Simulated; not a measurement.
# CaF6Pd, LDA +U: a self-consistent calculation at fixed positions

Program: an electronic-structure code (development build), plane waves with its own PAW datasets. The cell matches entry 1537399 of the Crystallography Open Database, at 1.023 times its volume per atom.

## Input

Lengths are in Å, energies in eV and positions fractional. Keys for the starting density, mixing and convergence are left out.

```yaml
crystal:
  lattice:
    - [2.615037, 4.529376, 0.0]
    - [-2.615037, 4.529376, 0.0]
    - [-2.615037, 1.509789, 4.900882]
  atoms:
    - { symbol: Ca, position: [0.5, 0.0, 0.5] }
    - { symbol: F, position: [0.249, 0.846, 0.79] }
    - { symbol: F, position: [0.905, 0.459, 0.79] }
    - { symbol: F, position: [0.636, 0.115, 0.79] }
    - { symbol: F, position: [0.751, 0.154, 0.21] }
    - { symbol: F, position: [0.095, 0.541, 0.21] }
    - { symbol: F, position: [0.364, 0.885, 0.21] }
    - { symbol: Pd, position: [0.0, 0.0, 0.0] }
kpoints:
  mp_grid: { grid: [4, 5, 4], shift: [0.0, 0.0, 0.5] }
magnetization:
  spin_polarized: true
scf:
  occupations: { method: fermi_dirac }
hamiltonian:
  pseudopotentials: { kind: paw }
  xc: lda
  hubbard:
    projectors: atomic
    sites: [{ species: Pd, l: d, u_eff: 2.68 }]
    double_counting: amf
basis:
  ecutwfc: 420
```

## Result

- Free energy: -13381.6235 eV per cell, -1672.7029 eV per atom (its zero depends on the PAW datasets)
- Energy extrapolated to zero smearing: -13381.6235 eV per cell
- Valence electrons: 70
- k-points at the start of the run: 40
- Spin: collinear, with every site's spin moment under 0.01 μB

Electrons near each atom are the smooth valence density's integral over a sphere (radii in Å: Ca 1.40, F 0.96, Pd 1.40). The spheres may overlap, only waves up to 11 Å⁻¹ are summed, and the values aren't ionic charges.

| Atom | Electrons |
|---|---|
| Ca 1 | 8.61 |
| F 2 | 6.68 |
| F 3 | 6.68 |
| F 4 | 6.68 |
| F 5 | 6.68 |
| F 6 | 6.68 |
| F 7 | 6.68 |
| Pd 8 | 18.16 |

Eigenvalues of the Hubbard occupation matrices (spin up; spin down):

- Pd 8 4d: 0.62 0.62 0.98 0.98 0.98; 0.62 0.62 0.98 0.98 0.98

Long-wave Fourier components of the smooth valence density, as its integral over the cell times exp(-iG·r), in electrons:

| h k l | d, Å | Re | Im |
|---|---|---|---|
| 0 0 1 | 4.901 | 16.7 | 0.00 |
| 0 1 1 | 4.329 | 9.00 | 0.00 |
| 1 0 0 | 4.329 | 9.00 | 0.00 |
| 1 1 0 | 4.329 | 9.00 | 0.00 |
| 0 1 0 | 3.856 | 24.0 | 0.00 |
| 1 0 -1 | 3.856 | 24.0 | 0.00 |
| 1 1 1 | 3.856 | 24.0 | 0.00 |
| 0 1 2 | 2.854 | 13.4 | 0.00 |
| 1 0 1 | 2.854 | 13.4 | 0.00 |
| 1 1 -1 | 2.854 | 13.4 | 0.00 |
| 1 2 1 | 2.615 | 0.75 | 0.00 |
| 1 -1 -1 | 2.615 | 0.75 | 0.00 |
| 2 1 0 | 2.615 | 0.75 | 0.00 |
| 0 1 -1 | 2.466 | 4.70 | 0.00 |

This state isn't known to be the ground state.
